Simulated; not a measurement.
# Cd2Na2O4H8, LDA: a self-consistent calculation at fixed positions

Program: an electronic-structure code (development build), plane waves with its own PAW datasets. The cell is a slab in vacuum. It was generated, and needn't be a real material.

## Input

Lengths are in Å, energies in eV and positions fractional. Keys for the starting density, mixing and convergence are left out.

```yaml
crystal:
  lattice:
    - [6.735395, 0.0, 0.0]
    - [-2.240448, -6.360958, 0.0]
    - [0.0, 0.0, 18.62623715]
  atoms:
    - { symbol: Cd, position: [0.049159, 0.597366, 0.53346199] }
    - { symbol: Cd, position: [0.677934, 0.961191, 0.4648923] }
    - { symbol: Na, position: [0.395583, 0.506892, 0.45321665] }
    - { symbol: Na, position: [0.332267, 0.057591, 0.54698907] }
    - { symbol: O, position: [0.04976, 0.125009, 0.59955902] }
    - { symbol: O, position: [0.680861, 0.433049, 0.40044098] }
    - { symbol: O, position: [0.516157, 0.404888, 0.5566707] }
    - { symbol: O, position: [0.209415, 0.152405, 0.44434394] }
    - { symbol: H, position: [0.494456, 0.461604, 0.59830917] }
    - { symbol: H, position: [0.23702, 0.097845, 0.40110565] }
    - { symbol: H, position: [0.662238, 0.433255, 0.55321373] }
    - { symbol: H, position: [0.071296, 0.127649, 0.44619454] }
    - { symbol: H, position: [0.942862, 0.036523, 0.56973143] }
    - { symbol: H, position: [0.783329, 0.521883, 0.42849419] }
    - { symbol: H, position: [0.053299, 0.260893, 0.58948891] }
    - { symbol: H, position: [0.674011, 0.301989, 0.41002098] }
kpoints:
  mp_grid: { grid: [3, 3, 1], shift: [0.5, 0.5, 0.0] }
magnetization:
  spin_polarized: false
scf:
  occupations: { method: fermi_dirac }
hamiltonian:
  pseudopotentials: { kind: paw }
  xc: lda
basis:
  ecutwfc: 420
```

## Result

- Free energy: -21512.8642 eV per cell, -1344.5540 eV per atom (its zero depends on the PAW datasets)
- Energy extrapolated to zero smearing: -21512.7777 eV per cell
- Valence electrons: 90
- k-points at the start of the run: 5
- Spin: not polarised

Electrons near each atom are the smooth valence density's integral over a sphere (radii in Å: Cd 1.40, Na 1.40, O 0.95, H 0.66). The spheres may overlap, only waves up to 11 Å⁻¹ are summed, and the values aren't ionic charges.

| Atom | Electrons |
|---|---|
| Cd 1 | 18.69 |
| Cd 2 | 18.69 |
| Na 3 | 8.41 |
| Na 4 | 8.44 |
| O 5 | 6.02 |
| O 6 | 6.10 |
| O 7 | 6.08 |
| O 8 | 6.10 |
| H 9 | 1.24 |
| H 10 | 1.14 |
| H 11 | 1.12 |
| H 12 | 1.28 |
| H 13 | 1.10 |
| H 14 | 1.20 |
| H 15 | 1.16 |
| H 16 | 1.28 |

Long-wave Fourier components of the smooth valence density, as its integral over the cell times exp(-iG·r), in electrons:

| h k l | d, Å | Re | Im |
|---|---|---|---|
| 0 0 1 | 18.626 | -83.4 | -0.17 |
| 0 0 2 | 9.313 | 65.5 | 0.30 |
| 0 1 0 | 6.361 | -1.01 | -5.21 |
| 1 0 0 | 6.353 | -1.39 | -1.66 |
| 0 0 3 | 6.209 | -42.0 | -0.38 |
| 0 1 1 | 6.020 | 0.87 | 3.29 |
| 0 1 -1 | 6.020 | 0.50 | 3.34 |
| 1 0 1 | 6.013 | 8.81 | 10.0 |
| 1 0 -1 | 6.013 | -5.73 | -6.24 |
| 1 -1 0 | 5.501 | 1.35 | -0.80 |
| 1 -1 1 | 5.275 | 3.39 | -1.65 |
| 1 -1 -1 | 5.275 | -3.03 | 1.46 |
| 0 1 2 | 5.253 | 0.10 | 3.15 |
| 0 1 -2 | 5.253 | 0.20 | -0.03 |

This state isn't known to be the ground state.
